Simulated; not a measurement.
# YSn3, PBE: a self-consistent calculation at fixed positions

Program: an electronic-structure code (development build), plane waves with its own PAW datasets. The cell is a known structure type with other elements put in, at an estimated volume, with no exact symmetry. It was generated, and needn't be a real material.

## Input

Lengths are in Å, energies in eV and positions fractional. Keys for the starting density, mixing and convergence are left out.

```yaml
crystal:
  lattice:
    - [4.66652544, -0.04877978, 0.00659956]
    - [-0.04877978, 4.69902064, 0.05128666]
    - [0.00659956, 0.05128666, 4.77166137]
  atoms:
    - { symbol: "Y", position: [0.942762, 0.91615, 0.990584] }
    - { symbol: Sn, position: [0.983716, 0.489619, 0.403781] }
    - { symbol: Sn, position: [0.410323, 0.911781, 0.492487] }
    - { symbol: Sn, position: [0.498528, 0.575208, 0.036359] }
kpoints:
  mp_grid: { grid: [4, 4, 4], shift: [0.0, 0.0, 0.0] }
magnetization:
  spin_polarized: false
scf:
  occupations: { method: fermi_dirac, width: 0.0169 }
  lower_state_search: "off"
hamiltonian:
  pseudopotentials: { kind: paw }
  xc: pbe
basis:
  ecutwfc: 420
```

## Result

- Free energy: -21920.4665 eV per cell, -5480.1166 eV per atom (its zero depends on the PAW datasets)
- Energy extrapolated to zero smearing: -21920.4649 eV per cell
- Valence electrons: 53
- k-points at the start of the run: 36
- Spin: not polarised

Electrons near each atom are the smooth valence density's integral over a sphere (radii in Å: Y 1.40, Sn 1.40). The spheres may overlap, only waves up to 11 Å⁻¹ are summed, and the values aren't ionic charges.

| Atom | Electrons |
|---|---|
| Y 1 | 9.07 |
| Sn 2 | 12.37 |
| Sn 3 | 12.33 |
| Sn 4 | 12.49 |

Long-wave Fourier components of the smooth valence density, as its integral over the cell times exp(-iG·r), in electrons:

| h k l | d, Å | Re | Im |
|---|---|---|---|
| 0 0 1 | 4.771 | -1.48 | -8.78 |
| 0 1 0 | 4.697 | -4.65 | 13.9 |
| 1 0 0 | 4.666 | -2.02 | -2.06 |
| 0 1 1 | 3.384 | -2.28 | 9.66 |
| 1 -1 0 | 3.345 | -4.12 | 2.66 |
| 1 0 1 | 3.341 | -2.82 | 3.61 |
| 1 0 -1 | 3.330 | -3.18 | 8.34 |
| 0 1 -1 | 3.312 | -3.65 | -3.91 |
| 1 1 0 | 3.276 | -1.14 | -8.78 |
| 1 -1 -1 | 2.756 | 24.3 | -0.49 |
| 1 1 1 | 2.723 | 16.6 | 11.0 |
| 1 -1 1 | 2.722 | 25.2 | 6.19 |
| 1 1 -1 | 2.679 | 20.2 | 4.91 |
| 0 0 2 | 2.385 | 18.4 | 4.19 |

This state isn't known to be the ground state.
